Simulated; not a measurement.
# Ti2C2, a composed functional: a self-consistent calculation at fixed positions

Program: an electronic-structure code (development build), plane waves with its own PAW datasets. The cell is strained, with displaced atoms. It was generated, and needn't be a real material.

## Input

Lengths are in Å, energies in eV and positions fractional. Keys for the starting density, mixing and convergence are left out.

```yaml
crystal:
  lattice:
    - [-1.975097, 0.125081, 2.107008]
    - [2.196616, -0.011595, 2.328527]
    - [-0.136676, 4.356312, 0.113486]
  atoms:
    - { symbol: Ti, position: [0.04164, 0.990657, 0.976222], spin: 1.0 }
    - { symbol: Ti, position: [0.428877, 0.50862, 0.503224], spin: 1.0 }
    - { symbol: C, position: [0.9994, 0.969318, 0.506168] }
    - { symbol: C, position: [0.450941, 0.523277, 0.98233] }
kpoints:
  mp_grid: { grid: [4, 3, 3], shift: [0, 0, 0] }
magnetization:
  spin_polarized: true
scf:
  occupations: { method: gaussian, width: 0.0164 }
hamiltonian:
  pseudopotentials: { kind: paw }
  xc:
    exchange: pbe
    correlation: pbe
    exx: { coeff: 0.218, omega: 0.163 }
basis:
  ecutwfc: 420
```

## Result

The hybrid ran on the mesh above. Its free energy and density were then corrected to a 6×6×4 mesh, by adding the change that a PBE run showed between the two meshes.

- Free energy: -5502.4508 eV per cell, -1375.6127 eV per atom (its zero depends on the PAW datasets)
- Valence electrons: 32
- k-points at the start of the run: 19
- Spin: collinear, with every site's spin moment under 0.01 μB

Electrons near each atom are the smooth valence density's integral over a sphere (radii in Å: Ti 1.40, C 1.06). The spheres may overlap, only waves up to 11 Å⁻¹ are summed, and the values aren't ionic charges.

| Atom | Electrons |
|---|---|
| Ti 1 | 11.75 |
| Ti 2 | 11.70 |
| C 3 | 4.02 |
| C 4 | 4.04 |

Long-wave Fourier components of the smooth valence density, as its integral over the cell times exp(-iG·r), in electrons:

| h k l | d, Å | Re | Im |
|---|---|---|---|
| 0 0 1 | 4.344 | -0.11 | 2.06 |
| 0 1 0 | 3.195 | -0.02 | 1.79 |
| 1 0 0 | 2.875 | 0.58 | -5.66 |
| 0 1 -1 | 2.588 | 8.78 | -0.74 |
| 0 1 1 | 2.560 | 8.46 | 0.59 |
| 1 0 1 | 2.496 | 8.04 | 1.14 |
| 1 0 -1 | 2.310 | 6.92 | -0.13 |
| 1 1 0 | 2.206 | 13.4 | 1.54 |
| 0 0 2 | 2.172 | 13.3 | 1.55 |
| 1 -1 0 | 2.074 | 11.5 | 1.15 |
| 1 1 1 | 2.014 | 0.28 | -1.81 |
| 1 1 -1 | 1.923 | 0.14 | -3.60 |
| 1 -1 1 | 1.923 | 0.28 | -1.85 |
| 1 -1 -1 | 1.824 | 0.06 | -3.36 |

This state isn't known to be the ground state.
